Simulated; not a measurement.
# KRh4P3, a composed functional: a self-consistent calculation at fixed positions

Program: an electronic-structure code (development build), plane waves with its own PAW datasets. The cell is a known structure type with other elements put in, then strained and with its atoms displaced. It was generated, and needn't be a real material.

## Input

Lengths are in Å, energies in eV and positions fractional. Keys for the starting density, mixing and convergence are left out.

```yaml
crystal:
  lattice:
    - [4.000372, -0.077934, 0.067746]
    - [-0.077934, 3.972195, -0.048554]
    - [0.168042, -0.120437, 10.026817]
  atoms:
    - { symbol: K, position: [0.032263, 0.953199, 0.48579] }
    - { symbol: Rh, position: [0.006139, 0.492965, 0.173908] }
    - { symbol: Rh, position: [0.513469, 0.987922, 0.151814] }
    - { symbol: Rh, position: [0.024365, 0.477531, 0.832433] }
    - { symbol: Rh, position: [0.502449, 0.9629, 0.829469] }
    - { symbol: P, position: [0.521018, 0.500285, 0.289184] }
    - { symbol: P, position: [0.507033, 0.503808, 0.706708] }
    - { symbol: P, position: [0.986788, 0.033519, 0.999353] }
kpoints:
  mp_grid: { grid: [5, 5, 2], shift: [0.0, 0.5, 0.5] }
magnetization:
  spin_polarized: false
scf:
  occupations: { method: methfessel_paxton, width: 0.035 }
  lower_state_search: "off"
hamiltonian:
  pseudopotentials: { kind: paw }
  xc: { exchange: r2scan, correlation: pbe }
basis:
  ecutwfc: 500
```

## Result

- Free energy: -29483.2982 eV per cell, -3685.4123 eV per atom (its zero depends on the PAW datasets)
- Energy extrapolated to zero smearing: -29483.2981 eV per cell
- Valence electrons: 92
- k-points at the start of the run: 25
- Spin: not polarised

Electrons near each atom are the smooth valence density's integral over a sphere (radii in Å: K 1.40, Rh 1.40, P 1.39). The spheres may overlap, only waves up to 11 Å⁻¹ are summed, and the values aren't ionic charges.

| Atom | Electrons |
|---|---|
| K 1 | 7.83 |
| Rh 2 | 16.40 |
| Rh 3 | 16.33 |
| Rh 4 | 16.35 |
| Rh 5 | 16.39 |
| P 6 | 4.90 |
| P 7 | 4.98 |
| P 8 | 4.67 |

Long-wave Fourier components of the smooth valence density, as its integral over the cell times exp(-iG·r), in electrons:

| h k l | d, Å | Re | Im |
|---|---|---|---|
| 0 0 1 | 10.021 | 26.6 | -0.06 |
| 0 0 2 | 5.010 | -23.7 | 0.27 |
| 1 0 0 | 3.996 | 3.12 | -1.69 |
| 0 1 0 | 3.969 | 2.74 | 2.88 |
| 1 0 1 | 3.755 | -1.20 | -0.85 |
| 0 1 -1 | 3.720 | -0.06 | -1.83 |
| 1 0 -1 | 3.671 | -5.34 | 2.49 |
| 0 1 1 | 3.661 | -1.37 | -1.05 |
| 0 0 3 | 3.340 | -45.8 | -4.00 |
| 1 0 2 | 3.176 | 9.99 | 2.04 |
| 0 1 -2 | 3.147 | 13.2 | 1.29 |
| 0 1 2 | 3.076 | 11.5 | -0.33 |
| 1 0 -2 | 3.075 | 5.58 | -2.92 |
| 1 -1 0 | 2.872 | -31.4 | 6.02 |

This state isn't known to be the ground state.
